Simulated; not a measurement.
# Nb2C2, PBE: a self-consistent calculation at fixed positions

Program: an electronic-structure code (development build), plane waves with its own PAW datasets. The cell is strained, with displaced atoms. It was generated, and needn't be a real material.

## Input

Lengths are in Å, energies in eV and positions fractional. Keys for the starting density, mixing and convergence are left out.

```yaml
crystal:
  lattice:
    - [-2.189426, -0.01992, 2.192817]
    - [2.198022, -0.011859, 2.201413]
    - [0.008062, 4.397184, -0.031779]
  atoms:
    - { symbol: Nb, position: [0.971288, 0.023478, 0.011939] }
    - { symbol: Nb, position: [0.472115, 0.482062, 0.535072] }
    - { symbol: C, position: [0.977887, 0.00959, 0.529654] }
    - { symbol: C, position: [0.518254, 0.505408, 0.001941] }
kpoints:
  mp_grid: { grid: [6, 6, 4], shift: [0.0, 0.5, 0.0] }
magnetization:
  spin_polarized: false
scf:
  occupations: { method: cold, width: 0.1532 }
  lower_state_search: "off"
hamiltonian:
  pseudopotentials: { kind: paw }
  xc: pbe
basis:
  ecutwfc: 420
```

## Result

- Free energy: -9608.0514 eV per cell, -2402.0129 eV per atom (its zero depends on the PAW datasets)
- Energy extrapolated to zero smearing: -9608.0527 eV per cell
- Valence electrons: 34
- k-points at the start of the run: 72
- Spin: not polarised

Electrons near each atom are the smooth valence density's integral over a sphere (radii in Å: Nb 1.40, C 1.06). The spheres may overlap, only waves up to 11 Å⁻¹ are summed, and the values aren't ionic charges.

| Atom | Electrons |
|---|---|
| Nb 1 | 11.95 |
| Nb 2 | 11.94 |
| C 3 | 4.12 |
| C 4 | 4.15 |

Long-wave Fourier components of the smooth valence density, as its integral over the cell times exp(-iG·r), in electrons:

| h k l | d, Å | Re | Im |
|---|---|---|---|
| 0 0 1 | 4.397 | 0.26 | 1.92 |
| 0 1 0 | 3.111 | -0.04 | -1.94 |
| 1 0 0 | 3.099 | -0.01 | 0.69 |
| 0 1 -1 | 2.549 | 6.79 | 1.21 |
| 1 0 -1 | 2.548 | 6.61 | 3.13 |
| 0 1 1 | 2.530 | 6.93 | -1.23 |
| 1 0 1 | 2.518 | 6.96 | 0.69 |
| 0 0 2 | 2.198 | 11.3 | -3.12 |
| 1 1 0 | 2.197 | 11.7 | 1.27 |
| 1 -1 0 | 2.194 | 11.5 | 1.85 |
| 1 1 -1 | 1.977 | 0.48 | -1.88 |
| 1 -1 -1 | 1.966 | -0.04 | -0.20 |
| 1 -1 1 | 1.960 | -0.08 | 1.33 |
| 1 1 1 | 1.954 | 0.01 | -0.40 |

This state isn't known to be the ground state.
